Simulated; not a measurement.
# HgPt2I4, r2SCAN: a self-consistent calculation at fixed positions

Program: an electronic-structure code (development build), plane waves with its own PAW datasets. The cell is a known structure type with other elements put in, at an estimated volume. It was generated, and needn't be a real material.

## Input

Lengths are in Å, energies in eV and positions fractional. Keys for the starting density, mixing and convergence are left out.

```yaml
crystal:
  lattice:
    - [0.0, 6.273511, 0.0]
    - [6.273511, 0.0, 0.0]
    - [3.136756, 3.136756, -6.273015]
  atoms:
    - { symbol: Hg, position: [0.0, 0.0, 0.0] }
    - { symbol: Pt, position: [0.5, 0.5, 0.0] }
    - { symbol: I, position: [0.37, 0.39, 0.74] }
    - { symbol: I, position: [0.61, 0.11, 0.26] }
    - { symbol: I, position: [0.89, 0.87, 0.74] }
    - { symbol: I, position: [0.13, 0.63, 0.26] }
    - { symbol: Pt, position: [0.75, 0.25, 0.5] }
kpoints:
  mp_grid: { grid: [3, 3, 3], shift: [0.0, 0.0, 0.5] }
magnetization:
  spin_polarized: false
scf:
  occupations: { method: gaussian, width: 0.0454 }
  lower_state_search: "off"
hamiltonian:
  pseudopotentials: { kind: paw }
  xc: r2scan
basis:
  ecutwfc: 500
```

## Result

- Free energy: -69011.9571 eV per cell, -9858.8510 eV per atom (its zero depends on the PAW datasets)
- Energy extrapolated to zero smearing: -69011.9549 eV per cell
- Valence electrons: 124
- k-points at the start of the run: 6
- Spin: not polarised

Electrons near each atom are the smooth valence density's integral over a sphere (radii in Å: Hg 1.40, Pt 1.40, I 1.40). The spheres may overlap, only waves up to 11 Å⁻¹ are summed, and the values aren't ionic charges.

| Atom | Electrons |
|---|---|
| Hg 1 | 18.64 |
| Pt 2 | 16.83 |
| I 3 | 15.06 |
| I 4 | 15.06 |
| I 5 | 15.06 |
| I 6 | 15.06 |
| Pt 7 | 16.84 |

Long-wave Fourier components of the smooth valence density, as its integral over the cell times exp(-iG·r), in electrons:

| h k l | d, Å | Re | Im |
|---|---|---|---|
| 0 0 1 | 6.273 | 14.0 | 0.00 |
| 0 1 1 | 5.611 | 1.69 | 12.8 |
| 1 0 1 | 5.611 | 1.69 | -12.8 |
| 0 1 0 | 5.611 | 1.69 | -12.8 |
| 1 0 0 | 5.611 | 1.69 | 12.8 |
| 1 1 1 | 4.436 | 15.5 | 0.00 |
| 1 -1 0 | 4.436 | 15.5 | 0.00 |
| 1 1 2 | 3.622 | 39.6 | -46.1 |
| 1 -1 1 | 3.622 | 39.6 | 46.1 |
| 1 -1 -1 | 3.622 | 39.6 | -46.1 |
| 1 1 0 | 3.622 | 39.6 | 46.1 |
| 0 1 2 | 3.480 | 1.61 | -14.0 |
| 1 0 2 | 3.480 | 1.61 | 14.0 |
| 0 1 -1 | 3.480 | 1.61 | 14.0 |

This state isn't known to be the ground state.
